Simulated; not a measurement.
# Si2Cr2Er, PBE: a self-consistent calculation at fixed positions

Program: an electronic-structure code (development build), plane waves with its own PAW datasets. The cell is a known structure type with other elements put in, at an estimated volume. It was generated, and needn't be a real material.

## Input

Lengths are in Å, energies in eV and positions fractional. Keys for the starting density, mixing and convergence are left out.

```yaml
crystal:
  lattice:
    - [0.0, 3.875844, 0.0]
    - [3.875844, 0.0, 0.0]
    - [1.937922, 1.937922, -5.175326]
  atoms:
    - { symbol: Si, position: [0.378, 0.378, 0.244] }
    - { symbol: Si, position: [0.622, 0.622, 0.756] }
    - { symbol: Cr, position: [0.75, 0.25, 0.5] }
    - { symbol: Cr, position: [0.25, 0.75, 0.5] }
    - { symbol: Er, position: [0.0, 0.0, 0.0] }
kpoints:
  mp_grid: { grid: [5, 5, 4], shift: [0.0, 0.0, 0.0] }
magnetization:
  spin_polarized: false
scf:
  occupations: { method: fermi_dirac }
  lower_state_search: "off"
hamiltonian:
  pseudopotentials: { kind: paw }
  xc: pbe
basis:
  ecutwfc: 420
```

## Result

- Free energy: -20114.8575 eV per cell, -4022.9715 eV per atom (its zero depends on the PAW datasets)
- Energy extrapolated to zero smearing: -20114.5151 eV per cell
- Valence electrons: 58
- k-points at the start of the run: 33
- Spin: not polarised

Electrons near each atom are the smooth valence density's integral over a sphere (radii in Å: Si 1.40, Cr 1.40, Er 1.40). The spheres may overlap, only waves up to 11 Å⁻¹ are summed, and the values aren't ionic charges.

| Atom | Electrons |
|---|---|
| Si 1 | 3.91 |
| Si 2 | 3.91 |
| Cr 3 | 13.79 |
| Cr 4 | 13.79 |
| Er 5 | 20.07 |

Long-wave Fourier components of the smooth valence density, as its integral over the cell times exp(-iG·r), in electrons:

| h k l | d, Å | Re | Im |
|---|---|---|---|
| 0 0 1 | 5.175 | -5.33 | 0.00 |
| 0 1 0 | 3.630 | 13.8 | 0.00 |
| 0 1 1 | 3.630 | 13.8 | 0.00 |
| 1 0 0 | 3.630 | 13.8 | 0.00 |
| 1 0 1 | 3.630 | 13.8 | 0.00 |
| 1 1 1 | 2.741 | -2.29 | 0.00 |
| 1 -1 0 | 2.741 | -2.29 | 0.00 |
| 0 0 2 | 2.588 | 28.4 | 0.00 |
| 0 1 2 | 2.577 | 13.9 | 0.00 |
| 0 1 -1 | 2.577 | 13.9 | 0.00 |
| 1 0 2 | 2.577 | 13.9 | 0.00 |
| 1 0 -1 | 2.577 | 13.9 | 0.00 |
| 1 1 0 | 2.422 | 28.2 | 0.00 |
| 1 1 2 | 2.422 | 28.2 | 0.00 |

This state isn't known to be the ground state.
